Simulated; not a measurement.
# Cr4Sn8, r2SCAN: a self-consistent calculation at fixed positions

Program: an electronic-structure code (development build), plane waves with its own PAW datasets. The cell is strained, with displaced atoms. It was generated, and needn't be a real material.

## Input

Lengths are in Å, energies in eV and positions fractional. Keys for the starting density, mixing and convergence are left out.

```yaml
crystal:
  lattice:
    - [-0.073164, 5.281493, 0.047581]
    - [-0.002194, -2.559954, 9.402811]
    - [4.773652, 2.576997, 0.003892]
  atoms:
    - { symbol: Cr, position: [0.911571, 0.740525, 0.962887] }
    - { symbol: Cr, position: [0.076762, 0.24322, 0.097112] }
    - { symbol: Cr, position: [0.410532, 0.785887, 0.464032] }
    - { symbol: Cr, position: [0.164923, 0.250591, 0.506751] }
    - { symbol: Sn, position: [0.568892, 0.154751, 0.000755] }
    - { symbol: Sn, position: [0.430452, 0.821027, 0.920921] }
    - { symbol: Sn, position: [0.577707, 0.368895, 0.609393] }
    - { symbol: Sn, position: [0.851801, 0.640637, 0.515369] }
    - { symbol: Sn, position: [0.89934, 0.032751, 0.282768] }
    - { symbol: Sn, position: [0.087547, 0.002744, 0.738329] }
    - { symbol: Sn, position: [0.500873, 0.510594, 0.078248] }
    - { symbol: Sn, position: [0.929942, 0.452509, 0.879149] }
kpoints:
  mp_grid: { grid: [4, 2, 4], shift: [0.0, 0.5, 0.0] }
magnetization:
  spin_polarized: false
scf:
  occupations: { method: fermi_dirac, width: 0.0837 }
  lower_state_search: "off"
hamiltonian:
  pseudopotentials: { kind: paw }
  xc: r2scan
basis:
  ecutwfc: 500
```

## Result

- Free energy: -61826.7478 eV per cell, -5152.2290 eV per atom (its zero depends on the PAW datasets)
- Energy extrapolated to zero smearing: -61826.6428 eV per cell
- Valence electrons: 168
- k-points at the start of the run: 16
- Spin: not polarised

Electrons near each atom are the smooth valence density's integral over a sphere (radii in Å: Cr 1.40, Sn 1.40). The spheres may overlap, only waves up to 11 Å⁻¹ are summed, and the values aren't ionic charges.

| Atom | Electrons |
|---|---|
| Cr 1 | 13.48 |
| Cr 2 | 13.74 |
| Cr 3 | 13.19 |
| Cr 4 | 13.49 |
| Sn 5 | 12.34 |
| Sn 6 | 12.41 |
| Sn 7 | 12.58 |
| Sn 8 | 12.41 |
| Sn 9 | 12.64 |
| Sn 10 | 12.41 |
| Sn 11 | 12.78 |
| Sn 12 | 12.76 |

Long-wave Fourier components of the smooth valence density, as its integral over the cell times exp(-iG·r), in electrons:

| h k l | d, Å | Re | Im |
|---|---|---|---|
| 0 1 0 | 9.425 | -1.12 | -4.72 |
| 0 0 1 | 4.809 | 13.6 | 9.60 |
| 0 2 0 | 4.713 | -18.8 | 1.27 |
| 1 0 0 | 4.564 | 10.5 | 3.54 |
| 1 -1 0 | 4.523 | 17.4 | -3.81 |
| 1 0 1 | 4.459 | 0.93 | 9.24 |
| 1 -1 1 | 4.436 | 15.1 | -10.3 |
| 0 1 -1 | 4.297 | 6.12 | 4.30 |
| 0 1 1 | 4.270 | -6.20 | -6.83 |
| 1 1 0 | 3.789 | 0.70 | -22.4 |
| 1 -2 0 | 3.720 | -7.28 | 32.3 |
| 1 1 1 | 3.719 | 4.12 | 3.94 |
| 1 -2 1 | 3.679 | -4.51 | -13.2 |
| 0 2 -1 | 3.379 | 20.5 | -6.88 |

This state isn't known to be the ground state.
